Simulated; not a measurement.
# Cr2Ce2, PBE with spin-orbit coupling: a self-consistent calculation at fixed positions

Program: an electronic-structure code (development build), plane waves with its own PAW datasets. The cell is a known structure type with other elements put in, at an estimated volume. It was generated, and needn't be a real material.

## Input

Lengths are in Å, energies in eV and positions fractional. Keys for the starting density, mixing and convergence are left out.

```yaml
crystal:
  lattice:
    - [3.5904347, 0.0, 0.0]
    - [0.0, 3.5904347, 0.0]
    - [0.0, 0.0, 7.1808694]
  atoms:
    - { symbol: Cr, position: [0.5, 0.5, 0.25], spin: 3, spin_axis: [1.0, 0.0, 0.0] }
    - { symbol: Cr, position: [0.5, 0.5, 0.75], spin: 3, spin_axis: [1.0, 0.0, 0.0] }
    - { symbol: Ce, position: [0.0, 0.0, 0.0], spin: 1, spin_axis: [1.0, 0.0, 0.0] }
    - { symbol: Ce, position: [0.0, 0.0, 0.5], spin: 1, spin_axis: [1.0, 0.0, 0.0] }
kpoints:
  mp_grid: { grid: [5, 5, 3], shift: [0.0, 0.0, 0.0] }
magnetization:
  noncollinear: true
  spin_orbit: true
scf:
  occupations: { method: fermi_dirac }
hamiltonian:
  pseudopotentials: { kind: paw_fr }
  xc: pbe
basis:
  ecutwfc: 420
```

## Result

- Free energy: -19916.8869 eV per cell, -4979.2217 eV per atom (its zero depends on the PAW datasets)
- Energy extrapolated to zero smearing: -19916.7040 eV per cell
- Valence electrons: 52
- k-points at the start of the run: 18
- Spin: spinor wavefunctions
- Total spin moment of the cell: about (4.8, 0.0, 0.0) μB

Electrons near each atom are the smooth valence density's integral over a sphere (radii in Å: Cr 1.40, Ce 1.40). The spheres may overlap, only waves up to 11 Å⁻¹ are summed, and the values aren't ionic charges. The spin moments are the program's own, under a smooth weight round each atom that overlaps its neighbours', so an atom can show some of a neighbour's spin and they needn't add up to the total.

| Atom | Electrons | Spin moment (x, y, z), μB |
|---|---|---|
| Cr 1 | 13.09 | 2.69, 0.00, 0.00 |
| Cr 2 | 13.09 | 2.69, 0.00, 0.00 |
| Ce 3 | 9.45 | -0.52, 0.00, 0.00 |
| Ce 4 | 9.45 | -0.52, 0.00, 0.00 |

Long-wave Fourier components of the smooth valence density, as its integral over the cell times exp(-iG·r), in electrons:

| h k l | d, Å | Re | Im |
|---|---|---|---|
| 0 0 2 | 3.590 | -8.95 | 0.00 |
| 0 1 0 | 3.590 | -8.97 | 0.00 |
| 1 0 0 | 3.590 | -8.97 | 0.00 |
| 0 1 2 | 2.539 | 23.0 | 0.00 |
| 0 1 -2 | 2.539 | 23.0 | 0.00 |
| 1 0 2 | 2.539 | 23.0 | 0.00 |
| 1 0 -2 | 2.539 | 23.0 | 0.00 |
| 1 1 0 | 2.539 | 23.0 | 0.00 |
| 1 -1 0 | 2.539 | 23.0 | 0.00 |
| 1 1 2 | 2.073 | -10.1 | 0.00 |
| 1 1 -2 | 2.073 | -10.1 | 0.00 |
| 1 -1 2 | 2.073 | -10.1 | 0.00 |
| 1 -1 -2 | 2.073 | -10.1 | 0.00 |
| 0 0 4 | 1.795 | 13.4 | 0.00 |

This state isn't known to be the ground state. An open f shell has many self-consistent states, and a run often ends in a higher one.
